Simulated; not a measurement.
# S4Er2, a composed functional: a self-consistent calculation at fixed positions

Program: an electronic-structure code (development build), plane waves with its own PAW datasets. The cell is a known structure type with other elements put in, at an estimated volume. It was generated, and needn't be a real material.

## Input

Lengths are in Å, energies in eV and positions fractional. Keys for the starting density, mixing and convergence are left out.

```yaml
crystal:
  lattice:
    - [3.944484, 0.0, 0.0]
    - [0.0, 3.944484, 0.0]
    - [0.0, 0.0, 8.047712]
  atoms:
    - { symbol: S, position: [0.0, 0.0, 0.0] }
    - { symbol: S, position: [0.5, 0.5, 0.0] }
    - { symbol: S, position: [0.5, 0.0, 0.63] }
    - { symbol: S, position: [0.0, 0.5, 0.37] }
    - { symbol: Er, position: [0.5, 0.0, 0.27] }
    - { symbol: Er, position: [0.0, 0.5, 0.73] }
kpoints:
  mp_grid: { grid: [3, 3, 1], shift: [0, 0, 0] }
magnetization:
  spin_polarized: false
scf:
  occupations: { method: cold, width: 0.0233 }
hamiltonian:
  pseudopotentials: { kind: paw }
  xc:
    exchange: pbe
    correlation: pbe
    exx: { coeff: 0.252, omega: 0.298 }
basis:
  ecutwfc: 420
```

## Result

The hybrid ran on the mesh above. Its free energy and density were then corrected to a 5×5×3 mesh, by adding the change that a PBE run showed between the two meshes.

- Free energy: -27785.8538 eV per cell, -4630.9756 eV per atom (its zero depends on the PAW datasets)
- Valence electrons: 68
- Spin: not polarised

Electrons near each atom are the smooth valence density's integral over a sphere (radii in Å: S 1.32, Er 1.40). The spheres may overlap, only waves up to 11 Å⁻¹ are summed, and the values aren't ionic charges.

| Atom | Electrons |
|---|---|
| S 1 | 5.13 |
| S 2 | 5.15 |
| S 3 | 5.30 |
| S 4 | 5.30 |
| Er 5 | 19.87 |
| Er 6 | 19.87 |

Long-wave Fourier components of the smooth valence density, as its integral over the cell times exp(-iG·r), in electrons:

| h k l | d, Å | Re | Im |
|---|---|---|---|
| 0 0 1 | 8.048 | -1.86 | 0.00 |
| 0 0 2 | 4.024 | -25.8 | 0.00 |
| 0 1 1 | 3.542 | -0.02 | -26.7 |
| 0 1 -1 | 3.542 | -0.02 | 26.7 |
| 1 0 1 | 3.542 | -0.02 | 26.7 |
| 1 0 -1 | 3.542 | -0.02 | -26.7 |
| 0 1 2 | 2.817 | 0.01 | 2.19 |
| 0 1 -2 | 2.817 | 0.01 | -2.19 |
| 1 0 2 | 2.817 | 0.01 | -2.19 |
| 1 0 -2 | 2.817 | 0.01 | 2.19 |
| 1 1 0 | 2.789 | -27.7 | 0.00 |
| 1 -1 0 | 2.789 | -27.7 | 0.00 |
| 0 0 3 | 2.683 | 17.1 | 0.00 |
| 1 1 1 | 2.635 | 10.0 | 0.00 |

A later search on this cell and these settings reached a lower state, so the state above isn't the ground state.
